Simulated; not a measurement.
# Yb3Sn9, PBE: a self-consistent calculation at fixed positions

Program: an electronic-structure code (development build), plane waves with its own PAW datasets. The cell is a slab in vacuum. It was generated, and needn't be a real material.

## Input

Lengths are in Å, energies in eV and positions fractional. Keys for the starting density, mixing and convergence are left out.

```yaml
crystal:
  lattice:
    - [4.942196, 0.0, 0.0]
    - [-0.135742, 10.995569, 0.0]
    - [0.0, 0.0, 17.170466]
  atoms:
    - { symbol: Yb, position: [0.021814, 0.702756, 0.103118] }
    - { symbol: Yb, position: [0.998385, 0.296008, 0.221399] }
    - { symbol: Yb, position: [0.00251, 0.888486, 0.355768] }
    - { symbol: Sn, position: [0.510587, 0.211262, 0.100119] }
    - { symbol: Sn, position: [0.456074, 0.799636, 0.223531] }
    - { symbol: Sn, position: [0.478412, 0.390516, 0.348938] }
    - { symbol: Sn, position: [0.475992, 0.899715, 0.036262] }
    - { symbol: Sn, position: [0.494119, 0.491196, 0.147341] }
    - { symbol: Sn, position: [0.494093, 0.10175, 0.285814] }
    - { symbol: Sn, position: [0.99818, 0.389928, 0.033399] }
    - { symbol: Sn, position: [0.987241, 0.005119, 0.157537] }
    - { symbol: Sn, position: [0.987744, 0.59686, 0.280075] }
kpoints:
  mp_grid: { grid: [4, 2, 1], shift: [0.0, 0.5, 0.0] }
magnetization:
  spin_polarized: false
scf:
  occupations: { method: fermi_dirac }
  lower_state_search: "off"
hamiltonian:
  pseudopotentials: { kind: paw }
  xc: pbe
basis:
  ecutwfc: 420
```

## Result

- Free energy: -95602.2934 eV per cell, -7966.8578 eV per atom (its zero depends on the PAW datasets)
- Energy extrapolated to zero smearing: -95602.0709 eV per cell
- Valence electrons: 198
- k-points at the start of the run: 4
- Spin: not polarised

Electrons near each atom are the smooth valence density's integral over a sphere (radii in Å: Yb 1.40, Sn 1.40). The spheres may overlap, only waves up to 11 Å⁻¹ are summed, and the values aren't ionic charges.

| Atom | Electrons |
|---|---|
| Yb 1 | 21.96 |
| Yb 2 | 21.96 |
| Yb 3 | 21.92 |
| Sn 4 | 12.09 |
| Sn 5 | 12.13 |
| Sn 6 | 12.02 |
| Sn 7 | 12.05 |
| Sn 8 | 12.11 |
| Sn 9 | 12.10 |
| Sn 10 | 12.06 |
| Sn 11 | 12.07 |
| Sn 12 | 12.09 |

Long-wave Fourier components of the smooth valence density, as its integral over the cell times exp(-iG·r), in electrons:

| h k l | d, Å | Re | Im |
|---|---|---|---|
| 0 0 1 | 17.171 | 50.8 | -144 |
| 0 1 0 | 10.996 | 1.49 | 3.86 |
| 0 1 1 | 9.260 | -8.41 | -1.22 |
| 0 1 -1 | 9.260 | -8.60 | 1.45 |
| 0 0 2 | 8.585 | -42.0 | -36.8 |
| 0 1 2 | 6.767 | -1.75 | 21.2 |
| 0 1 -2 | 6.767 | 1.12 | -2.73 |
| 0 0 3 | 5.723 | 12.4 | -15.7 |
| 0 2 0 | 5.498 | -12.5 | 33.8 |
| 0 2 1 | 5.236 | 3.84 | 8.12 |
| 0 2 -1 | 5.236 | -29.3 | -13.9 |
| 0 1 3 | 5.077 | 27.0 | 3.91 |
| 0 1 -3 | 5.077 | -9.04 | 7.99 |
| 1 0 0 | 4.942 | 27.8 | -7.32 |

This state isn't known to be the ground state.
